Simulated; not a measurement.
# Ba2CoS4, PBE +U: a self-consistent calculation at fixed positions

Program: an electronic-structure code (development build), plane waves with its own PAW datasets. The cell is a crystal's, with a point defect. It was generated, and needn't be a real material.

## Input

Lengths are in Å, energies in eV and positions fractional. Keys for the starting density, mixing and convergence are left out.

```yaml
crystal:
  lattice:
    - [3.183656, 3.086644, -0.015852]
    - [3.307474, -3.209484, -0.086241]
    - [0.141706, -0.096929, -9.048922]
  atoms:
    - { symbol: Ba, position: [0.245374, 0.746698, 0.79134] }
    - { symbol: Ba, position: [0.708081, 0.258844, 0.192816] }
    - { symbol: Co, position: [0.789039, 0.258004, 0.626797], spin: 3.0 }
    - { symbol: S, position: [0.255748, 0.809852, 0.158292] }
    - { symbol: S, position: [0.771607, 0.3038, 0.832722] }
    - { symbol: S, position: [0.725937, 0.673539, 0.475177] }
    - { symbol: S, position: [0.244042, 0.215634, 0.486569] }
kpoints:
  mp_grid: { grid: [4, 4, 2], shift: [0.5, 0.5, 0.0] }
magnetization:
  spin_polarized: true
scf:
  occupations: { method: fermi_dirac, width: 0.0531 }
hamiltonian:
  pseudopotentials: { kind: paw }
  xc: pbe
  hubbard:
    projectors: all-electron-ortho-atomic
    sites: [{ species: Co, l: d, u_eff: 2.25 }]
total_charge: 1
basis:
  ecutwfc: 420
```

## Result

- Free energy: -20644.9977 eV per cell, -2949.2854 eV per atom (its zero depends on the PAW datasets)
- Energy extrapolated to zero smearing: -20644.9724 eV per cell
- Valence electrons: 60
- k-points at the start of the run: 16
- Spin: collinear
- Total spin moment of the cell: about 3.2 μB

Electrons near each atom are the smooth valence density's integral over a sphere (radii in Å: Ba 1.40, Co 1.39, S 1.32). The spheres may overlap, only waves up to 11 Å⁻¹ are summed, and the values aren't ionic charges. The spin moments are the program's own, from other spheres that don't overlap.

| Atom | Electrons | Spin moment, μB |
|---|---|---|
| Ba 1 | 7.31 | 0.02 |
| Ba 2 | 7.32 | 0.01 |
| Co 3 | 16.87 | 2.00 |
| S 4 | 5.11 | 0.32 |
| S 5 | 5.72 | 0.15 |
| S 6 | 4.98 | 0.03 |
| S 7 | 5.00 | -0.01 |

Eigenvalues of the Hubbard occupation matrices (spin up; spin down):

- Co 3 3d: 0.94 0.96 0.98 0.99 0.99; 0.21 0.32 0.48 0.72 0.97

Long-wave Fourier components of the smooth valence density, as its integral over the cell times exp(-iG·r), in electrons:

| h k l | d, Å | Re | Im |
|---|---|---|---|
| 0 0 1 | 9.044 | -11.3 | 10.6 |
| 0 1 0 | 4.604 | -2.10 | -15.0 |
| 0 0 2 | 4.522 | -5.83 | -13.9 |
| 1 0 0 | 4.432 | 2.16 | 13.7 |
| 0 1 1 | 4.166 | 8.01 | 7.41 |
| 0 1 -1 | 4.043 | -5.09 | 12.3 |
| 1 0 1 | 3.990 | -8.58 | -4.68 |
| 1 0 -1 | 3.970 | 4.15 | -13.6 |
| 0 1 2 | 3.288 | -13.2 | -1.58 |
| 1 1 0 | 3.243 | 20.4 | -7.91 |
| 1 0 2 | 3.175 | 11.4 | -2.33 |
| 0 1 -2 | 3.168 | 12.3 | 1.33 |
| 1 0 -2 | 3.155 | -11.1 | 1.79 |
| 1 -1 0 | 3.146 | -19.9 | -1.71 |

This state isn't known to be the ground state.
